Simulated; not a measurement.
# Ag6S8P2, PBE: a self-consistent calculation at fixed positions

Program: an electronic-structure code (development build), plane waves with its own PAW datasets. The cell is strained, with displaced atoms. It was generated, and needn't be a real material.

## Input

Lengths are in Å, energies in eV and positions fractional. Keys for the starting density, mixing and convergence are left out.

```yaml
crystal:
  lattice:
    - [7.742285, 0.020792, -0.037978]
    - [0.018647, 6.940327, 0.029614]
    - [-0.032311, 0.028094, 6.623706]
  atoms:
    - { symbol: Ag, position: [0.01303, 0.643199, 0.116848] }
    - { symbol: Ag, position: [0.487544, 0.354465, 0.640733] }
    - { symbol: S, position: [0.993299, 0.30245, 0.293162] }
    - { symbol: S, position: [0.520855, 0.710297, 0.781867] }
    - { symbol: S, position: [0.997241, 0.570787, 0.724255] }
    - { symbol: S, position: [0.502252, 0.43314, 0.228679] }
    - { symbol: S, position: [0.712445, 0.83888, 0.190609] }
    - { symbol: S, position: [0.769133, 0.159512, 0.707569] }
    - { symbol: S, position: [0.284806, 0.839357, 0.205187] }
    - { symbol: S, position: [0.222299, 0.16691, 0.67803] }
    - { symbol: Ag, position: [0.738158, 0.219519, 0.088902] }
    - { symbol: Ag, position: [0.772372, 0.8045, 0.571865] }
    - { symbol: Ag, position: [0.264033, 0.206663, 0.064494] }
    - { symbol: Ag, position: [0.225088, 0.793165, 0.567938] }
    - { symbol: P, position: [0.998359, 0.314621, 0.592958] }
    - { symbol: P, position: [0.48868, 0.700458, 0.10175] }
kpoints:
  mp_grid: { grid: [3, 3, 3], shift: [0.5, 0.5, 0.5] }
magnetization:
  spin_polarized: false
scf:
  occupations: { method: fermi_dirac }
  lower_state_search: "off"
hamiltonian:
  pseudopotentials: { kind: paw }
  xc: pbe
basis:
  ecutwfc: 420
```

## Result

- Free energy: -54273.4750 eV per cell, -3392.0922 eV per atom (its zero depends on the PAW datasets)
- Energy extrapolated to zero smearing: -54273.4750 eV per cell
- Valence electrons: 172
- k-points at the start of the run: 14
- Spin: not polarised

Electrons near each atom are the smooth valence density's integral over a sphere (radii in Å: Ag 1.40, S 1.32, P 1.39). The spheres may overlap, only waves up to 11 Å⁻¹ are summed, and the values aren't ionic charges.

| Atom | Electrons |
|---|---|
| Ag 1 | 17.93 |
| Ag 2 | 17.98 |
| S 3 | 5.58 |
| S 4 | 5.40 |
| S 5 | 5.55 |
| S 6 | 5.48 |
| S 7 | 5.43 |
| S 8 | 5.33 |
| S 9 | 5.57 |
| S 10 | 5.47 |
| Ag 11 | 18.03 |
| Ag 12 | 18.02 |
| Ag 13 | 17.93 |
| Ag 14 | 17.98 |
| P 15 | 5.51 |
| P 16 | 5.56 |

Long-wave Fourier components of the smooth valence density, as the integral over the cell of the density times exp(-iG·r), in electrons:

| h k l | d, Å | Re | Im |
|---|---|---|---|
| 1 0 0 | 7.742 | 1.52 | -1.86 |
| 0 1 0 | 6.940 | -7.27 | -0.56 |
| 0 0 1 | 6.623 | 0.22 | 0.28 |
| 1 1 0 | 5.182 | 0.08 | 20.1 |
| 1 -1 0 | 5.154 | -0.77 | -17.4 |
| 1 0 -1 | 5.057 | 4.67 | 12.8 |
| 1 0 1 | 5.009 | 6.50 | -13.1 |
| 0 1 1 | 4.812 | -6.48 | -26.3 |
| 0 1 -1 | 4.771 | 0.64 | -26.4 |
| 1 -1 -1 | 4.093 | -14.0 | -15.2 |
| 1 1 -1 | 4.082 | -7.84 | -7.42 |
| 1 1 1 | 4.081 | -14.9 | 3.34 |
| 1 -1 1 | 4.042 | -10.4 | 13.0 |
| 2 0 0 | 3.871 | -22.3 | -0.85 |

This state isn't known to be the ground state.
